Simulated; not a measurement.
# Eu2V2Pt2, PBE: a self-consistent calculation at fixed positions

Program: an electronic-structure code (development build), plane waves with its own PAW datasets. The cell is a known structure type with other elements put in, then strained and with its atoms displaced. It was generated, and needn't be a real material.

## Input

Lengths are in Å, energies in eV and positions fractional. Keys for the starting density, mixing and convergence are left out.

```yaml
crystal:
  lattice:
    - [-2.277854, 3.653941, 3.904866]
    - [4.55829, 0.000552, 0.000992]
    - [2.278738, 3.65198, -3.902517]
  atoms:
    - { symbol: Eu, position: [0.16108, 0.65303, 0.786601], spin: 7.0 }
    - { symbol: Eu, position: [0.631815, 0.655944, 0.379523], spin: 7.0 }
    - { symbol: V, position: [0.211134, 0.024075, 0.209559], spin: 2.0 }
    - { symbol: V, position: [0.800206, 0.007774, 0.790147], spin: 2.0 }
    - { symbol: Pt, position: [0.606546, 0.296712, 0.003622], spin: 0.0 }
    - { symbol: Pt, position: [0.043927, 0.331658, 0.352528], spin: 0.0 }
kpoints:
  mp_grid: { grid: [4, 5, 4], shift: [0.5, 0.5, 0.5] }
magnetization:
  spin_polarized: true
scf:
  occupations: { method: fermi_dirac }
hamiltonian:
  pseudopotentials: { kind: paw }
  xc: pbe
basis:
  ecutwfc: 420
```

## Result

- Free energy: -48404.8838 eV per cell, -8067.4806 eV per atom (its zero depends on the PAW datasets)
- Energy extrapolated to zero smearing: -48404.7015 eV per cell
- Valence electrons: 96
- k-points at the start of the run: 40
- Spin: collinear
- Total spin moment of the cell: about 14.8 μB

Electrons near each atom are the smooth valence density's integral over a sphere (radii in Å: Eu 1.40, V 1.40, Pt 1.40). The spheres may overlap, only waves up to 11 Å⁻¹ are summed, and the values aren't ionic charges. The spin moments are the program's own, from other spheres that don't overlap.

| Atom | Electrons | Spin moment, μB |
|---|---|---|
| Eu 1 | 14.86 | 6.59 |
| Eu 2 | 14.85 | 6.57 |
| V 3 | 12.23 | -1.36 |
| V 4 | 11.97 | 2.30 |
| Pt 5 | 17.01 | -0.01 |
| Pt 6 | 17.04 | 0.01 |

Long-wave Fourier components of the smooth valence density, as its integral over the cell times exp(-iG·r), in electrons:

| h k l | d, Å | Re | Im |
|---|---|---|---|
| 1 0 0 | 5.337 | 6.83 | 3.52 |
| 0 0 1 | 5.333 | 4.78 | -8.56 |
| 0 1 0 | 3.937 | -4.27 | -6.84 |
| 1 -1 -1 | 3.936 | -5.45 | -3.14 |
| 1 0 -1 | 3.904 | -4.34 | -0.56 |
| 0 1 1 | 3.868 | -4.89 | -7.79 |
| 1 -1 0 | 3.867 | -1.64 | 3.33 |
| 1 0 1 | 3.653 | -14.2 | 3.86 |
| 1 1 0 | 2.749 | 6.00 | -2.16 |
| 0 1 -1 | 2.747 | 16.3 | -10.9 |
| 2 -1 -1 | 2.747 | 13.6 | -3.05 |
| 1 -1 -2 | 2.747 | 19.4 | -14.8 |
| 1 1 1 | 2.679 | -18.0 | 29.4 |
| 2 -1 0 | 2.678 | -14.7 | 27.1 |

This state isn't known to be the ground state.
